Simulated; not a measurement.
# GeTe, a composed functional: a self-consistent calculation at fixed positions

Program: an electronic-structure code (development build), plane waves with its own PAW datasets. The cell matches entry 1539475 of the Crystallography Open Database, at 1.021 times its volume per atom.

## Input

Lengths are in Å, energies in eV and positions fractional. Keys for the starting density, mixing and convergence are left out.

```yaml
crystal:
  lattice:
    - [0.0, 3.02733, 3.02733]
    - [3.02733, 0.0, 3.02733]
    - [3.02733, 3.02733, 0.0]
  atoms:
    - { symbol: Ge, position: [0.0, 0.0, 0.0] }
    - { symbol: Te, position: [0.5, 0.5, 0.5] }
kpoints:
  mp_grid: { grid: [5, 5, 5], shift: [0.0, 0.0, 0.0] }
magnetization:
  spin_polarized: false
scf:
  occupations: { method: tetrahedron }
  lower_state_search: "off"
hamiltonian:
  pseudopotentials: { kind: paw }
  xc: { exchange: r2scan, correlation: pbe }
basis:
  ecutwfc: 500
```

## Result

- Free energy: -11296.5331 eV per cell, -5648.2665 eV per atom (its zero depends on the PAW datasets)
- Valence electrons: 30
- k-points at the start of the run: 10
- Spin: not polarised

Electrons near each atom are the smooth valence density's integral over a sphere (radii in Å: Ge 1.40, Te 1.40). The spheres may overlap, only waves up to 11 Å⁻¹ are summed, and the values aren't ionic charges.

| Atom | Electrons |
|---|---|
| Ge 1 | 12.49 |
| Te 2 | 14.06 |

Long-wave Fourier components of the smooth valence density, as its integral over the cell times exp(-iG·r), in electrons:

| h k l | d, Å | Re | Im |
|---|---|---|---|
| 0 1 0 | 3.496 | -0.23 | 0.00 |
| 1 0 0 | 3.496 | -0.23 | 0.00 |
| 1 1 1 | 3.496 | -0.23 | 0.00 |
| 0 0 1 | 3.496 | -0.23 | 0.00 |
| 0 1 1 | 3.027 | 19.1 | 0.00 |
| 1 0 1 | 3.027 | 19.1 | 0.00 |
| 1 1 0 | 3.027 | 19.1 | 0.00 |
| 1 1 2 | 2.141 | 14.2 | 0.00 |
| 1 2 1 | 2.141 | 14.2 | 0.00 |
| 1 -1 0 | 2.141 | 14.2 | 0.00 |
| 2 1 1 | 2.141 | 14.2 | 0.00 |
| 0 1 -1 | 2.141 | 14.2 | 0.00 |
| 1 0 -1 | 2.141 | 14.2 | 0.00 |
| 1 2 0 | 1.825 | 1.55 | 0.00 |

This state isn't known to be the ground state.
